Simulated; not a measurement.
# O8Ta4, PBE: a self-consistent calculation at fixed positions

Program: an electronic-structure code (development build), plane waves with its own PAW datasets. The system is an isolated atom, molecule or cluster in a periodic box.

## Input

Lengths are in Å, energies in eV and positions fractional. Keys for the starting density, mixing and convergence are left out.

```yaml
crystal:
  lattice:
    - [15.728578, 0.0, 0.0]
    - [0.0, 15.728578, 0.0]
    - [0.0, 0.0, 15.728578]
  atoms:
    - { symbol: O, position: [0.5, 0.5, 0.5] }
    - { symbol: Ta, position: [0.491951252, 0.387428894, 0.487368313] }
    - { symbol: O, position: [0.491951252, 0.387428894, 0.380806265] }
    - { symbol: O, position: [0.383709472, 0.387428894, 0.495963559] }
    - { symbol: Ta, position: [0.275467692, 0.387428894, 0.487368313] }
    - { symbol: Ta, position: [0.491951252, 0.612571106, 0.487368313] }
    - { symbol: O, position: [0.491951252, 0.612571106, 0.380806265] }
    - { symbol: O, position: [0.383709472, 0.612571106, 0.495963559] }
    - { symbol: Ta, position: [0.275467692, 0.612571106, 0.487368313] }
    - { symbol: O, position: [0.5, 0.274857788, 0.5] }
    - { symbol: O, position: [0.267418944, 0.5, 0.5] }
    - { symbol: O, position: [0.275467692, 0.612571106, 0.380806265] }
kpoints:
  mp_grid: { grid: [1, 1, 1], shift: [0.0, 0.0, 0.0] }
magnetization:
  spin_polarized: false
scf:
  occupations: { method: fermi_dirac }
  lower_state_search: "off"
hamiltonian:
  pseudopotentials: { kind: paw }
  xc: pbe
basis:
  ecutwfc: 420
```

## Result

- Free energy: -44258.3089 eV per cell, -3688.1924 eV per atom (its zero depends on the PAW datasets)
- Energy extrapolated to zero smearing: -44258.1466 eV per cell
- Valence electrons: 100
- k-points at the start of the run: 1
- Spin: not polarised

Electrons near each atom are the smooth valence density's integral over a sphere (radii in Å: O 0.95, Ta 1.40). The spheres may overlap, only waves up to 11 Å⁻¹ are summed, and the values aren't ionic charges.

| Atom | Electrons |
|---|---|
| O 1 | 6.00 |
| Ta 2 | 13.76 |
| O 3 | 5.80 |
| O 4 | 6.12 |
| Ta 5 | 12.07 |
| Ta 6 | 13.12 |
| O 7 | 5.77 |
| O 8 | 6.15 |
| Ta 9 | 13.11 |
| O 10 | 5.68 |
| O 11 | 5.97 |
| O 12 | 5.77 |

Long-wave Fourier components of the smooth valence density, as its integral over the cell times exp(-iG·r), in electrons:

| h k l | d, Å | Re | Im |
|---|---|---|---|
| 0 0 1 | 15.729 | -92.6 | -16.9 |
| 0 1 0 | 15.729 | -73.4 | -2.38 |
| 1 0 0 | 15.729 | -63.6 | -46.3 |
| 0 1 1 | 11.122 | 70.7 | 16.1 |
| 0 1 -1 | 11.122 | 65.3 | -9.31 |
| 1 0 1 | 11.122 | 52.1 | 54.9 |
| 1 0 -1 | 11.122 | 65.4 | 31.9 |
| 1 1 0 | 11.122 | 49.1 | 41.6 |
| 1 -1 0 | 11.122 | 41.3 | 30.2 |
| 1 1 1 | 9.081 | -39.8 | -50.8 |
| 1 1 -1 | 9.081 | -49.0 | -28.1 |
| 1 -1 1 | 9.081 | -33.4 | -33.9 |
| 1 -1 -1 | 9.081 | -44.2 | -22.1 |
| 0 0 2 | 7.864 | 74.6 | 25.5 |

This state isn't known to be the ground state.
